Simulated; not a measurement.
# GdNiSb, PBE: a self-consistent calculation at fixed positions

Program: an electronic-structure code (development build), plane waves with its own PAW datasets. The cell is a known structure type with other elements put in, at an estimated volume. It was generated, and needn't be a real material.

## Input

Lengths are in Å, energies in eV and positions fractional. Keys for the starting density, mixing and convergence are left out.

```yaml
crystal:
  lattice:
    - [0.0, 3.175395, 3.175395]
    - [3.175395, 0.0, 3.175395]
    - [3.175395, 3.175395, 0.0]
  atoms:
    - { symbol: Gd, position: [0.5, 0.5, 0.5] }
    - { symbol: Ni, position: [0.25, 0.25, 0.25] }
    - { symbol: Sb, position: [0.0, 0.0, 0.0] }
kpoints:
  mp_grid: { grid: [5, 5, 5], shift: [0.0, 0.0, 0.0] }
magnetization:
  spin_polarized: false
scf:
  occupations: { method: fermi_dirac }
  lower_state_search: "off"
hamiltonian:
  pseudopotentials: { kind: paw }
  xc: pbe
basis:
  ecutwfc: 420
```

## Result

- Free energy: -21651.7828 eV per cell, -7217.2609 eV per atom (its zero depends on the PAW datasets)
- Energy extrapolated to zero smearing: -21651.3680 eV per cell
- Valence electrons: 51
- k-points at the start of the run: 10
- Spin: not polarised

Electrons near each atom are the smooth valence density's integral over a sphere (radii in Å: Gd 1.40, Ni 1.38, Sb 1.40). The spheres may overlap, only waves up to 11 Å⁻¹ are summed, and the values aren't ionic charges.

| Atom | Electrons |
|---|---|
| Gd 1 | 15.99 |
| Ni 2 | 17.75 |
| Sb 3 | 13.26 |

Long-wave Fourier components of the smooth valence density, as its integral over the cell times exp(-iG·r), in electrons:

| h k l | d, Å | Re | Im |
|---|---|---|---|
| 0 0 1 | 3.667 | -1.92 | -14.9 |
| 0 1 0 | 3.667 | -1.92 | -14.9 |
| 1 0 0 | 3.667 | -1.92 | -14.9 |
| 1 1 1 | 3.667 | -1.92 | 14.9 |
| 0 1 1 | 3.175 | 6.32 | 0.00 |
| 1 0 1 | 3.175 | 6.32 | 0.00 |
| 1 1 0 | 3.175 | 6.32 | 0.00 |
| 0 1 -1 | 2.245 | 25.9 | 0.00 |
| 1 0 -1 | 2.245 | 25.9 | 0.00 |
| 1 1 2 | 2.245 | 25.9 | 0.00 |
| 1 2 1 | 2.245 | 25.9 | 0.00 |
| 1 -1 0 | 2.245 | 25.9 | 0.00 |
| 2 1 1 | 2.245 | 25.9 | 0.00 |
| 0 1 2 | 1.915 | -0.63 | 10.0 |

This state isn't known to be the ground state.
